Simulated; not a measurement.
# Pb4Sr2Al4, a composed functional: a self-consistent calculation at fixed positions

Program: an electronic-structure code (development build), plane waves with its own PAW datasets. The cell is strained, with displaced atoms. It was generated, and needn't be a real material.

## Input

Lengths are in Å, energies in eV and positions fractional. Keys for the starting density, mixing and convergence are left out.

```yaml
crystal:
  lattice:
    - [-2.178962, 2.082109, 5.45446]
    - [4.458116, 0.076869, 0.009296]
    - [0.153738, 8.58423, -0.040677]
  atoms:
    - { symbol: Pb, position: [0.74293, 0.36135, 0.310223] }
    - { symbol: Pb, position: [0.746242, 0.373712, 0.810814] }
    - { symbol: Pb, position: [0.245352, 0.63728, 0.191876] }
    - { symbol: Pb, position: [0.244265, 0.624627, 0.685376] }
    - { symbol: Sr, position: [0.005344, 0.009034, 0.995921] }
    - { symbol: Sr, position: [0.001756, 0.999708, 0.497057] }
    - { symbol: Al, position: [0.488515, 0.25305, 0.626806] }
    - { symbol: Al, position: [0.500434, 0.246794, 0.128914] }
    - { symbol: Al, position: [0.4908, 0.752318, 0.874512] }
    - { symbol: Al, position: [0.506383, 0.749096, 0.370525] }
kpoints:
  mp_grid: { grid: [4, 4, 3], shift: [0.0, 0.5, 0.0] }
magnetization:
  spin_polarized: false
scf:
  occupations: { method: fermi_dirac }
  lower_state_search: "off"
hamiltonian:
  pseudopotentials: { kind: paw }
  xc: { exchange: { rpbe: 0.47, slater: 0.53 }, correlation: pbe }
basis:
  ecutwfc: 420
```

## Result

- Free energy: -55819.9512 eV per cell, -5581.9951 eV per atom (its zero depends on the PAW datasets)
- Energy extrapolated to zero smearing: -55819.8973 eV per cell
- Valence electrons: 88
- k-points at the start of the run: 24
- Spin: not polarised

Electrons near each atom are the smooth valence density's integral over a sphere (radii in Å: Pb 1.40, Sr 1.40, Al 1.40). The spheres may overlap, only waves up to 11 Å⁻¹ are summed, and the values aren't ionic charges.

| Atom | Electrons |
|---|---|
| Pb 1 | 12.57 |
| Pb 2 | 12.52 |
| Pb 3 | 12.53 |
| Pb 4 | 12.55 |
| Sr 5 | 8.14 |
| Sr 6 | 8.15 |
| Al 7 | 2.39 |
| Al 8 | 2.42 |
| Al 9 | 2.36 |
| Al 10 | 2.43 |

Long-wave Fourier components of the smooth valence density, as its integral over the cell times exp(-iG·r), in electrons:

| h k l | d, Å | Re | Im |
|---|---|---|---|
| 0 0 1 | 8.014 | -0.42 | -0.22 |
| 1 0 1 | 5.530 | 0.09 | 0.67 |
| 1 0 0 | 5.469 | 7.61 | -0.51 |
| 0 1 0 | 4.133 | -13.9 | -0.47 |
| 1 -1 0 | 4.120 | -16.1 | -0.76 |
| 0 0 2 | 4.007 | -15.6 | 0.41 |
| 1 0 2 | 3.981 | -14.1 | -0.77 |
| 0 1 1 | 3.946 | 0.40 | -1.14 |
| 1 0 -1 | 3.913 | 0.02 | -0.08 |
| 1 -1 1 | 3.833 | 0.00 | 0.57 |
| 1 -1 -1 | 3.516 | 0.07 | -1.18 |
| 0 1 -1 | 3.450 | 0.11 | 0.58 |
| 0 1 2 | 3.146 | 38.7 | 0.50 |
| 1 -1 2 | 3.038 | 37.5 | 1.45 |

This state isn't known to be the ground state.
